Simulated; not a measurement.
# Ag4S6Ge2, PBE: a self-consistent calculation at fixed positions

Program: an electronic-structure code (development build), plane waves with its own PAW datasets. The cell is strained, with displaced atoms. It was generated, and needn't be a real material.

## Input

Lengths are in Å, energies in eV and positions fractional. Keys for the starting density, mixing and convergence are left out.

```yaml
crystal:
  lattice:
    - [5.354599, 3.5417, -0.331255]
    - [5.394842, -3.608729, -0.04695]
    - [0.203488, 0.254785, -6.149805]
  atoms:
    - { symbol: Ag, position: [0.00704, 0.314315, 0.032525] }
    - { symbol: Ag, position: [0.994305, 0.70106, 0.538942] }
    - { symbol: Ag, position: [0.69652, 0.997544, 0.009646] }
    - { symbol: Ag, position: [0.288611, 0.000399, 0.524337] }
    - { symbol: S, position: [0.313655, 0.714107, 0.653929] }
    - { symbol: S, position: [0.68287, 0.306985, 0.184461] }
    - { symbol: S, position: [0.941048, 0.334173, 0.583421] }
    - { symbol: S, position: [0.056199, 0.658895, 0.105115] }
    - { symbol: S, position: [0.670615, 0.043355, 0.587106] }
    - { symbol: S, position: [0.329853, 0.934134, 0.085152] }
    - { symbol: Ge, position: [0.392646, 0.61075, 0.045623] }
    - { symbol: Ge, position: [0.590028, 0.403107, 0.55173] }
kpoints:
  mp_grid: { grid: [3, 3, 3], shift: [0.0, 0.5, 0.5] }
magnetization:
  spin_polarized: false
scf:
  occupations: { method: fermi_dirac }
  lower_state_search: "off"
hamiltonian:
  pseudopotentials: { kind: paw }
  xc: pbe
basis:
  ecutwfc: 420
```

## Result

- Free energy: -44361.0816 eV per cell, -3696.7568 eV per atom (its zero depends on the PAW datasets)
- Energy extrapolated to zero smearing: -44361.0679 eV per cell
- Valence electrons: 140
- k-points at the start of the run: 14
- Spin: not polarised

Electrons near each atom are the smooth valence density's integral over a sphere (radii in Å: Ag 1.40, S 1.32, Ge 1.40). The spheres may overlap, only waves up to 11 Å⁻¹ are summed, and the values aren't ionic charges.

| Atom | Electrons |
|---|---|
| Ag 1 | 18.23 |
| Ag 2 | 18.24 |
| Ag 3 | 18.18 |
| Ag 4 | 18.50 |
| S 5 | 6.12 |
| S 6 | 5.66 |
| S 7 | 5.49 |
| S 8 | 5.59 |
| S 9 | 5.47 |
| S 10 | 5.64 |
| Ge 11 | 13.63 |
| Ge 12 | 13.50 |

Long-wave Fourier components of the smooth valence density, as the integral over the cell of the density times exp(-iG·r), in electrons:

| h k l | d, Å | Re | Im |
|---|---|---|---|
| 0 0 1 | 6.124 | -0.67 | 1.72 |
| 0 1 0 | 5.984 | 3.72 | 2.40 |
| 1 0 0 | 5.896 | 4.69 | -1.60 |
| 1 1 0 | 5.365 | 7.64 | -0.22 |
| 1 0 1 | 4.491 | -0.73 | 10.1 |
| 0 1 -1 | 4.346 | 2.78 | -12.4 |
| 0 1 1 | 4.217 | -4.52 | -8.28 |
| 1 1 1 | 4.181 | -5.50 | 0.83 |
| 1 0 -1 | 4.040 | -0.75 | 10.8 |
| 1 1 -1 | 3.904 | -0.93 | 1.20 |
| 1 -1 0 | 3.566 | -26.2 | 0.05 |
| 1 2 0 | 3.218 | -46.8 | 2.09 |
| 1 -1 1 | 3.197 | 3.14 | 60.3 |
| 2 1 0 | 3.177 | -55.5 | -2.84 |

This state isn't known to be the ground state.
